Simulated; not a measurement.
# Sr2CuFO2, a composed functional: a self-consistent calculation at fixed positions

Program: an electronic-structure code (development build), plane waves with its own PAW datasets. The cell is a known structure type with other elements put in, at an estimated volume. It was generated, and needn't be a real material.

## Input

Lengths are in Å, energies in eV and positions fractional. Keys for the starting density, mixing and convergence are left out.

```yaml
crystal:
  lattice:
    - [1.89259498, 3.27806666, 0.0]
    - [-1.89259498, 3.27806666, 0.0]
    - [-1.89259498, 1.09268555, 8.94073201]
  atoms:
    - { symbol: Sr, position: [0.7467, 0.5066, 0.2401] }
    - { symbol: Sr, position: [0.2533, 0.4934, 0.7599] }
    - { symbol: Cu, position: [0.5, 0.0, 0.5] }
    - { symbol: F, position: [0.0, 0.0, 0.0] }
    - { symbol: O, position: [0.436, 0.128, 0.308] }
    - { symbol: O, position: [0.564, 0.872, 0.692] }
kpoints:
  mp_grid: { grid: [6, 6, 2], shift: [0.0, 0.5, 0.5] }
magnetization:
  spin_polarized: false
scf:
  occupations: { method: fermi_dirac }
  lower_state_search: "off"
hamiltonian:
  pseudopotentials: { kind: paw }
  xc: { exchange: { b88: 0.26, slater: 0.74 }, correlation: pbe }
basis:
  ecutwfc: 420
```

## Result

- Free energy: -15338.6607 eV per cell, -2556.4434 eV per atom (its zero depends on the PAW datasets)
- Energy extrapolated to zero smearing: -15338.6607 eV per cell
- Valence electrons: 58
- k-points at the start of the run: 21
- Spin: not polarised

Electrons near each atom are the smooth valence density's integral over a sphere (radii in Å: Sr 1.40, Cu 1.40, F 0.96, O 0.95). The spheres may overlap, only waves up to 11 Å⁻¹ are summed, and the values aren't ionic charges.

| Atom | Electrons |
|---|---|
| Sr 1 | 8.27 |
| Sr 2 | 8.27 |
| Cu 3 | 19.76 |
| F 4 | 6.60 |
| O 5 | 5.77 |
| O 6 | 5.77 |

Long-wave Fourier components of the smooth valence density, as its integral over the cell times exp(-iG·r), in electrons:

| h k l | d, Å | Re | Im |
|---|---|---|---|
| 0 0 1 | 8.941 | -14.5 | 0.00 |
| 0 0 2 | 4.470 | 1.60 | 0.00 |
| 0 1 1 | 3.254 | -18.2 | 0.00 |
| 1 1 0 | 3.254 | -18.2 | 0.00 |
| 1 0 0 | 3.254 | -18.2 | 0.00 |
| 0 1 0 | 3.184 | 17.1 | 0.00 |
| 1 1 1 | 3.184 | 17.1 | 0.00 |
| 1 0 -1 | 3.184 | 17.1 | 0.00 |
| 0 0 3 | 2.980 | -2.67 | 0.00 |
| 0 1 2 | 2.945 | 28.6 | 0.00 |
| 1 0 1 | 2.945 | 28.6 | 0.00 |
| 1 1 -1 | 2.945 | 28.6 | 0.00 |
| 0 1 -1 | 2.797 | -5.88 | 0.00 |
| 1 1 2 | 2.797 | -5.88 | 0.00 |

This state isn't known to be the ground state.
